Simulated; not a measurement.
# Ge2La2, a composed functional: a self-consistent calculation at fixed positions

Program: an electronic-structure code (development build), plane waves with its own PAW datasets. The cell is a known structure type with other elements put in, at an estimated volume, with no exact symmetry. It was generated, and needn't be a real material.

## Input

Lengths are in Å, energies in eV and positions fractional. Keys for the starting density, mixing and convergence are left out.

```yaml
crystal:
  lattice:
    - [-4.18022738, -0.0136435, 0.00848673]
    - [-0.01601538, -4.8185074, 0.00232918]
    - [-0.00370823, 2.40651447, 5.70301679]
  atoms:
    - { symbol: Ge, position: [0.739558, 0.068322, 0.195045] }
    - { symbol: Ge, position: [0.230723, 0.921573, 0.886657] }
    - { symbol: La, position: [0.785599, 0.365636, 0.716353] }
    - { symbol: La, position: [0.240216, 0.655872, 0.32109] }
kpoints:
  mp_grid: { grid: [4, 4, 3], shift: [0.5, 0.0, 0.0] }
magnetization:
  spin_polarized: false
scf:
  occupations: { method: gaussian, width: 0.0223 }
  lower_state_search: "off"
hamiltonian:
  pseudopotentials: { kind: paw }
  xc: { exchange: r2scan, correlation: pbe }
basis:
  ecutwfc: 500
```

## Result

- Free energy: -21135.9440 eV per cell, -5283.9860 eV per atom (its zero depends on the PAW datasets)
- Energy extrapolated to zero smearing: -21135.9433 eV per cell
- Valence electrons: 50
- k-points at the start of the run: 24
- Spin: not polarised

Electrons near each atom are the smooth valence density's integral over a sphere (radii in Å: Ge 1.40, La 1.40). The spheres may overlap, only waves up to 11 Å⁻¹ are summed, and the values aren't ionic charges.

| Atom | Electrons |
|---|---|
| Ge 1 | 12.94 |
| Ge 2 | 12.91 |
| La 3 | 8.18 |
| La 4 | 8.15 |

Long-wave Fourier components of the smooth valence density, as its integral over the cell times exp(-iG·r), in electrons:

| h k l | d, Å | Re | Im |
|---|---|---|---|
| 0 0 1 | 5.704 | 8.48 | -2.98 |
| 0 1 0 | 4.440 | 12.8 | 1.21 |
| 0 1 -1 | 4.437 | 12.3 | 5.43 |
| 1 0 0 | 4.180 | 2.39 | -0.09 |
| 1 0 1 | 3.378 | 8.15 | -1.02 |
| 1 0 -1 | 3.365 | -7.43 | -5.51 |
| 1 1 0 | 3.055 | 14.7 | 0.36 |
| 1 1 -1 | 3.050 | -15.7 | -3.17 |
| 1 -1 1 | 3.036 | 15.7 | -2.72 |
| 1 -1 0 | 3.032 | -15.1 | -0.41 |
| 0 1 1 | 2.986 | 9.78 | -1.93 |
| 0 1 -2 | 2.984 | 8.90 | 2.15 |
| 0 0 2 | 2.852 | -11.6 | 4.77 |
| 1 1 1 | 2.438 | 18.9 | -2.83 |

This state isn't known to be the ground state.
